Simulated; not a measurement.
# H2Mg2, r2SCAN: a self-consistent calculation at fixed positions

Program: an electronic-structure code (development build), plane waves with its own PAW datasets. The cell is a known structure type with other elements put in, then strained and with its atoms displaced. It was generated, and needn't be a real material.

## Input

Lengths are in Å, energies in eV and positions fractional. Keys for the starting density, mixing and convergence are left out.

```yaml
crystal:
  lattice:
    - [4.101797, 0.02082, -0.019428]
    - [0.02518, 4.925271, 0.005275]
    - [0.004414, 0.004711, 4.312215]
  atoms:
    - { symbol: H, position: [0.027598, 0.265023, 0.246546] }
    - { symbol: H, position: [0.008646, 0.849659, 0.710159] }
    - { symbol: Mg, position: [0.492654, 0.715183, 0.196092] }
    - { symbol: Mg, position: [0.495592, 0.315563, 0.777677] }
kpoints:
  mp_grid: { grid: [5, 4, 4], shift: [0.5, 0.5, 0.5] }
magnetization:
  spin_polarized: false
scf:
  occupations: { method: fermi_dirac }
  lower_state_search: "off"
hamiltonian:
  pseudopotentials: { kind: paw }
  xc: r2scan
basis:
  ecutwfc: 500
```

## Result

- Free energy: -3880.8247 eV per cell, -970.2062 eV per atom (its zero depends on the PAW datasets)
- Energy extrapolated to zero smearing: -3880.8014 eV per cell
- Valence electrons: 22
- k-points at the start of the run: 40
- Spin: not polarised

Electrons near each atom are the smooth valence density's integral over a sphere (radii in Å: H 0.66, Mg 1.40). The spheres may overlap, only waves up to 11 Å⁻¹ are summed, and the values aren't ionic charges.

| Atom | Electrons |
|---|---|
| H 1 | 0.50 |
| H 2 | 0.50 |
| Mg 3 | 8.63 |
| Mg 4 | 8.64 |

Long-wave Fourier components of the smooth valence density, as its integral over the cell times exp(-iG·r), in electrons:

| h k l | d, Å | Re | Im |
|---|---|---|---|
| 0 1 0 | 4.925 | -4.82 | 0.35 |
| 0 0 1 | 4.312 | 3.91 | 0.33 |
| 1 0 0 | 4.102 | -14.0 | -0.78 |
| 0 1 1 | 3.248 | 10.5 | 0.18 |
| 0 1 -1 | 3.241 | -12.9 | 1.86 |
| 1 1 0 | 3.168 | 4.97 | -0.44 |
| 1 -1 0 | 3.136 | 4.87 | 0.70 |
| 1 0 -1 | 2.978 | -3.56 | 0.19 |
| 1 0 1 | 2.966 | -3.95 | -0.45 |
| 1 1 -1 | 2.555 | 13.8 | -2.50 |
| 1 1 1 | 2.551 | -11.9 | 0.14 |
| 1 -1 -1 | 2.541 | -12.1 | -0.68 |
| 1 -1 1 | 2.531 | 13.7 | 3.18 |
| 0 2 0 | 2.462 | -10.8 | 2.63 |

This state isn't known to be the ground state.
